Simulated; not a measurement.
# Cd2Cu2F4, RPBE: a self-consistent calculation at fixed positions

Program: an electronic-structure code (development build), plane waves with its own PAW datasets. The cell is a known structure type with other elements put in, at an estimated volume. It was generated, and needn't be a real material.

## Input

Lengths are in Å, energies in eV and positions fractional. Keys for the starting density, mixing and convergence are left out.

```yaml
crystal:
  lattice:
    - [2.8520176, 1.65939072, 0.0]
    - [2.8520176, -1.65939072, 0.0]
    - [0.24844632, 0.0, -11.29573813]
  atoms:
    - { symbol: Cd, position: [0.0, 0.0, 0.0] }
    - { symbol: Cd, position: [0.0, 0.0, 0.5] }
    - { symbol: Cu, position: [0.5, 0.5, 0.25], spin: 1, spin_axis: [0.8562, 0.4758, -0.20136] }
    - { symbol: Cu, position: [0.5, 0.5, 0.75], spin: 1, spin_axis: [0.08234, 0.57111, -0.81673] }
    - { symbol: F, position: [0.3343, 0.3343, 0.10335] }
    - { symbol: F, position: [0.3343, 0.3343, 0.60335] }
    - { symbol: F, position: [0.6657, 0.6657, 0.39665] }
    - { symbol: F, position: [0.6657, 0.6657, 0.89665] }
kpoints:
  mp_grid: { grid: [6, 6, 2], shift: [0.0, 0.0, 0.5] }
magnetization:
  noncollinear: true
  spin_orbit: false
scf:
  occupations: { method: fermi_dirac }
hamiltonian:
  pseudopotentials: { kind: paw }
  xc: rpbe
basis:
  ecutwfc: 420
```

## Result

- Free energy: -33023.6476 eV per cell, -4127.9560 eV per atom (its zero depends on the PAW datasets)
- Energy extrapolated to zero smearing: -33023.6251 eV per cell
- Valence electrons: 106
- k-points at the start of the run: 21
- Spin: spinor wavefunctions, with every site's spin moment under 0.01 μB

Electrons near each atom are the smooth valence density's integral over a sphere (radii in Å: Cd 1.40, Cu 1.40, F 0.96). The spheres may overlap, only waves up to 11 Å⁻¹ are summed, and the values aren't ionic charges.

| Atom | Electrons |
|---|---|
| Cd 1 | 18.78 |
| Cd 2 | 18.78 |
| Cu 3 | 18.53 |
| Cu 4 | 18.53 |
| F 5 | 6.75 |
| F 6 | 6.75 |
| F 7 | 6.75 |
| F 8 | 6.75 |

Long-wave Fourier components of the smooth valence density, as its integral over the cell times exp(-iG·r), in electrons:

| h k l | d, Å | Re | Im |
|---|---|---|---|
| 0 0 2 | 5.648 | 7.14 | 0.00 |
| 1 0 0 | 2.868 | -13.1 | 0.00 |
| 0 1 0 | 2.868 | -13.1 | 0.00 |
| 1 1 0 | 2.851 | 44.1 | 0.00 |
| 0 0 4 | 2.824 | 36.3 | 0.00 |
| 1 0 2 | 2.569 | 31.9 | 0.00 |
| 0 1 2 | 2.569 | 31.9 | 0.00 |
| 1 1 2 | 2.568 | 11.0 | 0.00 |
| 1 0 -2 | 2.546 | 64.4 | 0.00 |
| 0 1 -2 | 2.546 | 64.4 | 0.00 |
| 1 1 -2 | 2.523 | -22.0 | 0.00 |
| 1 1 4 | 2.029 | 56.6 | 0.00 |
| 0 1 4 | 2.024 | -4.58 | 0.00 |
| 1 0 4 | 2.024 | -4.58 | 0.00 |

This state isn't known to be the ground state.
